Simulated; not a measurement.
# SrRhF6, PBE with spin-orbit coupling: a self-consistent calculation at fixed positions

Program: an electronic-structure code (development build), plane waves with its own PAW datasets. The cell is a known structure type with other elements put in, at an estimated volume. It was generated, and needn't be a real material.

## Input

Lengths are in Å, energies in eV and positions fractional. Keys for the starting density, mixing and convergence are left out.

```yaml
crystal:
  lattice:
    - [3.55880994, 2.05468179, 2.23235053]
    - [-3.55880994, 2.05468179, 2.23235053]
    - [0.0, -4.10936459, 2.23235053]
  atoms:
    - { symbol: Sr, position: [0.5, 0.5, 0.5] }
    - { symbol: Rh, position: [0.0, 0.0, 0.0], spin: 1, spin_axis: [0.0, -0.87871, 0.47735] }
    - { symbol: F, position: [0.276, 0.916, 0.276] }
    - { symbol: F, position: [0.276, 0.276, 0.916] }
    - { symbol: F, position: [0.916, 0.276, 0.276] }
    - { symbol: F, position: [0.724, 0.084, 0.724] }
    - { symbol: F, position: [0.084, 0.724, 0.724] }
    - { symbol: F, position: [0.724, 0.724, 0.084] }
kpoints:
  mp_grid: { grid: [4, 4, 4], shift: [0.5, 0.5, 0.5] }
magnetization:
  noncollinear: true
  spin_orbit: true
scf:
  occupations: { method: gaussian, width: 0.2873 }
hamiltonian:
  pseudopotentials: { kind: paw_fr }
  xc: pbe
basis:
  ecutwfc: 420
```

## Result

- Free energy: -14801.4705 eV per cell, -1850.1838 eV per atom (its zero depends on the PAW datasets)
- Energy extrapolated to zero smearing: -14801.3832 eV per cell
- Valence electrons: 69
- k-points at the start of the run: 20
- Spin: spinor wavefunctions
- Total spin moment of the cell: about (0.0, 0.0, 0.9) μB

Electrons near each atom are the smooth valence density's integral over a sphere (radii in Å: Sr 1.40, Rh 1.40, F 0.96). The spheres may overlap, only waves up to 11 Å⁻¹ are summed, and the values aren't ionic charges. The spin moments are the program's own, under a smooth weight round each atom that overlaps its neighbours', so an atom can show some of a neighbour's spin and they needn't add up to the total.

| Atom | Electrons | Spin moment (x, y, z), μB |
|---|---|---|
| Sr 1 | 7.94 | 0.00, 0.00, 0.00 |
| Rh 2 | 18.36 | 0.00, -0.01, 0.53 |
| F 3 | 6.79 | 0.01, 0.00, 0.09 |
| F 4 | 6.79 | 0.00, 0.01, 0.09 |
| F 5 | 6.79 | -0.01, 0.00, 0.09 |
| F 6 | 6.79 | 0.01, 0.00, 0.09 |
| F 7 | 6.79 | -0.01, 0.00, 0.09 |
| F 8 | 6.79 | 0.00, 0.01, 0.09 |

Long-wave Fourier components of the smooth valence density, as its integral over the cell times exp(-iG·r), in electrons:

| h k l | d, Å | Re | Im |
|---|---|---|---|
| 0 0 1 | 4.535 | 13.5 | 0.00 |
| 0 1 0 | 4.535 | 13.5 | 0.00 |
| 1 0 0 | 4.535 | 13.5 | 0.00 |
| 1 0 -1 | 3.559 | 14.0 | 0.00 |
| 0 1 -1 | 3.559 | 14.0 | 0.00 |
| 1 -1 0 | 3.559 | 14.0 | 0.00 |
| 1 1 0 | 2.942 | 12.2 | 0.00 |
| 0 1 1 | 2.942 | 12.2 | 0.00 |
| 1 0 1 | 2.942 | 12.2 | 0.00 |
| 1 1 -1 | 2.800 | 16.8 | 0.00 |
| 1 -1 -1 | 2.800 | 16.8 | 0.00 |
| 1 -1 1 | 2.800 | 16.8 | 0.00 |
| 0 0 2 | 2.268 | -1.66 | 0.00 |
| 0 2 0 | 2.268 | -1.65 | 0.00 |

This state isn't known to be the ground state.
